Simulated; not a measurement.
# AlSiLi, r2SCAN: a self-consistent calculation at fixed positions

Program: an electronic-structure code (development build), plane waves with its own PAW datasets. The cell is a crystal's, with a point defect. It was generated, and needn't be a real material.

## Input

Lengths are in Å, energies in eV and positions fractional. Keys for the starting density, mixing and convergence are left out.

```yaml
crystal:
  lattice:
    - [-0.014398, 2.822634, 2.790117]
    - [2.948692, -0.039402, 2.81512]
    - [2.929807, 2.828752, -0.020516]
  atoms:
    - { symbol: Al, position: [0.976015, 0.964107, 0.009963] }
    - { symbol: Si, position: [0.500545, 0.481497, 0.502307] }
    - { symbol: Li, position: [0.268184, 0.238247, 0.262664] }
kpoints:
  mp_grid: { grid: [5, 5, 5], shift: [0.5, 0.0, 0.5] }
magnetization:
  spin_polarized: false
scf:
  occupations: { method: fermi_dirac, width: 0.04 }
  lower_state_search: "off"
hamiltonian:
  pseudopotentials: { kind: paw }
  xc: r2scan
basis:
  ecutwfc: 500
```

## Result

- Free energy: -1383.9123 eV per cell, -461.3041 eV per atom (its zero depends on the PAW datasets)
- Energy extrapolated to zero smearing: -1383.9080 eV per cell
- Valence electrons: 10
- k-points at the start of the run: 63
- Spin: not polarised

Electrons near each atom are the smooth valence density's integral over a sphere (radii in Å: Al 1.40, Si 1.40, Li 1.40). The spheres may overlap, only waves up to 11 Å⁻¹ are summed, and the values aren't ionic charges.

| Atom | Electrons |
|---|---|
| Al 1 | 1.96 |
| Si 2 | 3.21 |
| Li 3 | 3.49 |

Long-wave Fourier components of the smooth valence density, as its integral over the cell times exp(-iG·r), in electrons:

| h k l | d, Å | Re | Im |
|---|---|---|---|
| 0 1 0 | 3.342 | -0.58 | -2.01 |
| 0 0 1 | 3.314 | -0.87 | -2.03 |
| 1 0 0 | 3.302 | -0.96 | -1.86 |
| 1 1 1 | 3.281 | -0.46 | 2.07 |
| 0 1 1 | 2.946 | -0.47 | 0.19 |
| 1 0 1 | 2.845 | -0.64 | 0.38 |
| 1 1 0 | 2.813 | -0.72 | 0.30 |
| 1 -1 0 | 2.058 | 1.37 | -0.27 |
| 1 2 1 | 2.036 | 1.39 | -0.11 |
| 1 1 2 | 2.035 | 1.35 | -0.31 |
| 1 0 -1 | 2.033 | 1.38 | -0.07 |
| 0 1 -1 | 2.016 | 1.30 | 0.18 |
| 2 1 1 | 1.984 | 1.25 | -0.39 |
| 0 2 1 | 1.772 | -0.08 | 1.32 |

This state isn't known to be the ground state.
